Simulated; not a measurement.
# Co2Ca2N2, a composed functional: a self-consistent calculation at fixed positions

Program: an electronic-structure code (development build), plane waves with its own PAW datasets. The cell is a known structure type with other elements put in, at an estimated volume. It was generated, and needn't be a real material.

## Input

Lengths are in Å, energies in eV and positions fractional. Keys for the starting density, mixing and convergence are left out.

```yaml
crystal:
  lattice:
    - [3.42839168, 0.0, 0.0]
    - [0.0, 3.42839168, 0.0]
    - [0.0, 0.0, 7.25820267]
  atoms:
    - { symbol: Co, position: [0.0, 0.5, 0.0839], spin: 3.0 }
    - { symbol: Co, position: [0.5, 0.0, 0.9161], spin: 3.0 }
    - { symbol: Ca, position: [0.0, 0.5, 0.6503] }
    - { symbol: Ca, position: [0.5, 0.0, 0.3497] }
    - { symbol: "N", position: [0.0, 0.5, 0.33] }
    - { symbol: "N", position: [0.5, 0.0, 0.67] }
kpoints:
  mp_grid: { grid: [5, 5, 3], shift: [0, 0, 0] }
magnetization:
  spin_polarized: true
scf:
  occupations: { method: cold, width: 0.122 }
hamiltonian:
  pseudopotentials: { kind: paw }
  xc:
    exchange: pbe
    correlation: pbe
    exx: { coeff: 0.404, omega: 0.328 }
basis:
  ecutwfc: 420
```

## Result

- Free energy: -14653.0516 eV per cell, -2442.1753 eV per atom (its zero depends on the PAW datasets)
- Energy extrapolated to zero smearing: -14653.0511 eV per cell
- Valence electrons: 64
- k-points at the start of the run: 12
- Spin: collinear
- Total spin moment of the cell: about 6.0 μB

Electrons near each atom are the smooth valence density's integral over a sphere (radii in Å: Co 1.39, Ca 1.40, N 1.02). The spheres may overlap, only waves up to 11 Å⁻¹ are summed, and the values aren't ionic charges. The spin moments are the program's own, from other spheres that don't overlap.

| Atom | Electrons | Spin moment, μB |
|---|---|---|
| Co 1 | 16.64 | 2.45 |
| Co 2 | 16.64 | 2.45 |
| Ca 3 | 8.74 | 0.01 |
| Ca 4 | 8.74 | 0.01 |
| N 5 | 4.98 | 0.33 |
| N 6 | 4.98 | 0.33 |

Long-wave Fourier components of the smooth valence density, as its integral over the cell times exp(-iG·r), in electrons:

| h k l | d, Å | Re | Im |
|---|---|---|---|
| 0 0 1 | 7.258 | 12.6 | 0.00 |
| 0 0 2 | 3.629 | 4.94 | 0.00 |
| 0 1 1 | 3.100 | 0.00 | 9.64 |
| 0 1 -1 | 3.100 | 0.00 | -9.64 |
| 1 0 1 | 3.100 | 0.00 | -9.64 |
| 1 0 -1 | 3.100 | 0.00 | 9.64 |
| 0 1 2 | 2.492 | 0.00 | 23.6 |
| 0 1 -2 | 2.492 | 0.00 | -23.6 |
| 1 0 2 | 2.492 | 0.00 | -23.6 |
| 1 0 -2 | 2.492 | 0.00 | 23.6 |
| 1 1 0 | 2.424 | -36.7 | 0.00 |
| 1 -1 0 | 2.424 | -36.7 | 0.00 |
| 0 0 3 | 2.419 | 14.3 | 0.00 |
| 1 1 1 | 2.299 | -10.6 | 0.00 |

This state isn't known to be the ground state.
